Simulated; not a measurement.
# Fe2Au2Mn2, PBE: a self-consistent calculation at fixed positions

Program: an electronic-structure code (development build), plane waves with its own PAW datasets. The cell is a known structure type with other elements put in, then strained and with its atoms displaced. It was generated, and needn't be a real material.

## Input

Lengths are in Å, energies in eV and positions fractional. Keys for the starting density, mixing and convergence are left out.

```yaml
crystal:
  lattice:
    - [2.109789, 3.725401, -0.028194]
    - [-2.240282, 3.800741, -0.070993]
    - [0.055317, -0.074016, 5.687341]
  atoms:
    - { symbol: Fe, position: [0.989462, 0.963429, 0.991978] }
    - { symbol: Fe, position: [0.980156, 0.010622, 0.456845] }
    - { symbol: Au, position: [0.268971, 0.371943, 0.258248] }
    - { symbol: Au, position: [0.651367, 0.693654, 0.745181] }
    - { symbol: Mn, position: [0.664946, 0.670688, 0.25623] }
    - { symbol: Mn, position: [0.345859, 0.37488, 0.762334] }
kpoints:
  mp_grid: { grid: [5, 5, 3], shift: [0.0, 0.5, 0.0] }
magnetization:
  spin_polarized: false
scf:
  occupations: { method: fermi_dirac }
  lower_state_search: "off"
hamiltonian:
  pseudopotentials: { kind: paw }
  xc: pbe
basis:
  ecutwfc: 420
```

## Result

- Free energy: -43051.5172 eV per cell, -7175.2529 eV per atom (its zero depends on the PAW datasets)
- Energy extrapolated to zero smearing: -43051.2127 eV per cell
- Valence electrons: 100
- k-points at the start of the run: 38
- Spin: not polarised

Electrons near each atom are the smooth valence density's integral over a sphere (radii in Å: Fe 1.40, Au 1.40, Mn 1.40). The spheres may overlap, only waves up to 11 Å⁻¹ are summed, and the values aren't ionic charges.

| Atom | Electrons |
|---|---|
| Fe 1 | 15.42 |
| Fe 2 | 15.40 |
| Au 3 | 18.08 |
| Au 4 | 18.00 |
| Mn 5 | 14.63 |
| Mn 6 | 14.49 |

Long-wave Fourier components of the smooth valence density, as its integral over the cell times exp(-iG·r), in electrons:

| h k l | d, Å | Re | Im |
|---|---|---|---|
| 0 0 1 | 5.685 | -0.33 | -3.15 |
| 0 1 0 | 3.821 | -3.11 | 7.15 |
| 1 1 0 | 3.760 | 0.34 | 5.21 |
| 1 0 0 | 3.709 | 3.18 | 0.43 |
| 0 1 -1 | 3.216 | 4.05 | 3.41 |
| 1 1 -1 | 3.174 | 0.74 | 1.96 |
| 0 1 1 | 3.129 | -3.24 | 1.76 |
| 1 0 1 | 3.111 | -3.03 | -10.1 |
| 1 0 -1 | 3.102 | 4.03 | 7.34 |
| 1 1 1 | 3.100 | 0.34 | 5.55 |
| 0 0 2 | 2.843 | -21.5 | 9.69 |
| 0 1 -2 | 2.314 | 34.9 | -5.95 |
| 1 1 -2 | 2.296 | 35.6 | -2.22 |
| 1 0 2 | 2.260 | 33.1 | 7.57 |

This state isn't known to be the ground state.
